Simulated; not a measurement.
# Ho2Ge4, PBE: a self-consistent calculation at fixed positions

Program: an electronic-structure code (development build), plane waves with its own PAW datasets. The cell is a known structure type with other elements put in, at an estimated volume. It was generated, and needn't be a real material.

## Input

Lengths are in Å, energies in eV and positions fractional. Keys for the starting density, mixing and convergence are left out.

```yaml
crystal:
  lattice:
    - [0.0, 2.692738, 4.600674]
    - [0.0, -2.692738, 4.600674]
    - [4.745215, 2.692738, 0.0]
  atoms:
    - { symbol: Ho, position: [0.0, 0.0, 0.0] }
    - { symbol: Ho, position: [0.25, 0.25, 0.5] }
    - { symbol: Ge, position: [0.667, 0.333, 0.666] }
    - { symbol: Ge, position: [0.333, 0.667, 0.334] }
    - { symbol: Ge, position: [0.583, 0.917, 0.834] }
    - { symbol: Ge, position: [0.917, 0.583, 0.166] }
kpoints:
  mp_grid: { grid: [4, 4, 4], shift: [0.0, 0.0, 0.0] }
magnetization:
  spin_polarized: false
scf:
  occupations: { method: fermi_dirac }
  lower_state_search: "off"
hamiltonian:
  pseudopotentials: { kind: paw }
  xc: pbe
basis:
  ecutwfc: 420
```

## Result

- Free energy: -39815.5341 eV per cell, -6635.9223 eV per atom (its zero depends on the PAW datasets)
- Energy extrapolated to zero smearing: -39814.8935 eV per cell
- Valence electrons: 98
- k-points at the start of the run: 18
- Spin: not polarised

Electrons near each atom are the smooth valence density's integral over a sphere (radii in Å: Ho 1.40, Ge 1.40). The spheres may overlap, only waves up to 11 Å⁻¹ are summed, and the values aren't ionic charges.

| Atom | Electrons |
|---|---|
| Ho 1 | 19.20 |
| Ho 2 | 19.20 |
| Ge 3 | 12.94 |
| Ge 4 | 12.94 |
| Ge 5 | 12.94 |
| Ge 6 | 12.94 |

Long-wave Fourier components of the smooth valence density, as its integral over the cell times exp(-iG·r), in electrons:

| h k l | d, Å | Re | Im |
|---|---|---|---|
| 0 1 0 | 4.174 | 5.07 | -5.07 |
| 0 1 -1 | 4.174 | 5.07 | 5.07 |
| 1 0 0 | 4.174 | 5.07 | -5.07 |
| 1 0 1 | 4.174 | 5.07 | 5.07 |
| 1 1 1 | 3.303 | 8.31 | 0.00 |
| 1 1 -1 | 3.303 | 8.31 | 0.00 |
| 0 1 1 | 2.615 | 30.0 | 30.0 |
| 0 1 -2 | 2.615 | 30.0 | -30.0 |
| 1 0 2 | 2.615 | 30.0 | -30.0 |
| 1 0 -1 | 2.615 | 30.0 | 30.0 |
| 2 1 0 | 2.566 | 3.27 | 3.27 |
| 2 1 1 | 2.566 | 3.27 | -3.27 |
| 1 2 0 | 2.566 | 3.27 | 3.27 |
| 1 2 -1 | 2.566 | 3.27 | -3.27 |

This state isn't known to be the ground state.
